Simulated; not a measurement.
# Ta2Na4S8Ag2, r2SCAN: a self-consistent calculation at fixed positions

Program: an electronic-structure code (development build), plane waves with its own PAW datasets. The cell is a slab in vacuum. It was generated, and needn't be a real material.

## Input

Lengths are in Å, energies in eV and positions fractional. Keys for the starting density, mixing and convergence are left out.

```yaml
crystal:
  lattice:
    - [10.943287, 0.0, 0.0]
    - [-1.619325, -5.426528, 0.0]
    - [0.0, 0.0, 22.02165149]
  atoms:
    - { symbol: Ta, position: [0.744738, 0.313409, 0.38763412] }
    - { symbol: Ta, position: [0.238212, 0.345695, 0.5319641] }
    - { symbol: Na, position: [0.112949, 0.502161, 0.38609493] }
    - { symbol: Na, position: [0.383703, 0.154184, 0.38727497] }
    - { symbol: Na, position: [0.877766, 0.155364, 0.53297312] }
    - { symbol: Na, position: [0.60481, 0.524216, 0.53056295] }
    - { symbol: S, position: [0.127109, 0.062582, 0.47007593] }
    - { symbol: S, position: [0.119468, 0.506238, 0.59259832] }
    - { symbol: S, position: [0.357247, 0.191997, 0.59156242] }
    - { symbol: S, position: [0.350539, 0.602052, 0.46996172] }
    - { symbol: S, position: [0.858845, 0.602112, 0.44769175] }
    - { symbol: S, position: [0.85153, 0.705304, 0.6128197] }
    - { symbol: S, position: [0.618369, 0.009786, 0.61401623] }
    - { symbol: S, position: [0.627812, 0.061729, 0.45119829] }
    - { symbol: Ag, position: [0.744325, 0.821892, 0.38598377] }
    - { symbol: Ag, position: [0.245249, 0.849475, 0.5310528] }
kpoints:
  mp_grid: { grid: [2, 4, 1], shift: [0.5, 0.0, 0.0] }
magnetization:
  spin_polarized: false
scf:
  occupations: { method: fermi_dirac, width: 0.0348 }
  lower_state_search: "off"
hamiltonian:
  pseudopotentials: { kind: paw }
  xc: r2scan
efield:
  axis: 3
  dipole_correction: true
basis:
  ecutwfc: 500
```

## Result

- Free energy: -48298.9182 eV per cell, -3018.6824 eV per atom (its zero depends on the PAW datasets)
- Energy extrapolated to zero smearing: -48298.8815 eV per cell
- Valence electrons: 148
- k-points at the start of the run: 4
- Spin: not polarised

Electrons near each atom are the smooth valence density's integral over a sphere (radii in Å: Ta 1.40, Na 1.40, S 1.32, Ag 1.40). The spheres may overlap, only waves up to 11 Å⁻¹ are summed, and the values aren't ionic charges.

| Atom | Electrons |
|---|---|
| Ta 1 | 11.44 |
| Ta 2 | 12.02 |
| Na 3 | 8.10 |
| Na 4 | 8.10 |
| Na 5 | 8.13 |
| Na 6 | 8.12 |
| S 7 | 5.58 |
| S 8 | 5.42 |
| S 9 | 5.48 |
| S 10 | 5.67 |
| S 11 | 5.48 |
| S 12 | 4.82 |
| S 13 | 4.81 |
| S 14 | 5.51 |
| Ag 15 | 18.12 |
| Ag 16 | 18.36 |

Long-wave Fourier components of the smooth valence density, as its integral over the cell times exp(-iG·r), in electrons:

| h k l | d, Å | Re | Im |
|---|---|---|---|
| 0 0 1 | 22.022 | -128 | -14.0 |
| 0 0 2 | 11.011 | 77.0 | 18.0 |
| 1 0 0 | 10.486 | -0.03 | 0.17 |
| 1 0 1 | 9.468 | 16.1 | 5.81 |
| 1 0 -1 | 9.468 | -16.5 | 4.66 |
| 1 0 2 | 7.594 | -25.3 | -18.6 |
| 1 0 -2 | 7.594 | 26.8 | -16.6 |
| 0 0 3 | 7.341 | -21.1 | -8.17 |
| 1 0 3 | 6.014 | 25.4 | 29.8 |
| 1 0 -3 | 6.014 | -27.8 | 27.4 |
| 0 0 4 | 5.505 | -16.6 | -11.8 |
| 1 -1 0 | 5.505 | -1.13 | -0.55 |
| 0 1 0 | 5.426 | 1.96 | 0.91 |
| 1 -1 1 | 5.340 | 1.97 | -0.64 |

This state isn't known to be the ground state.
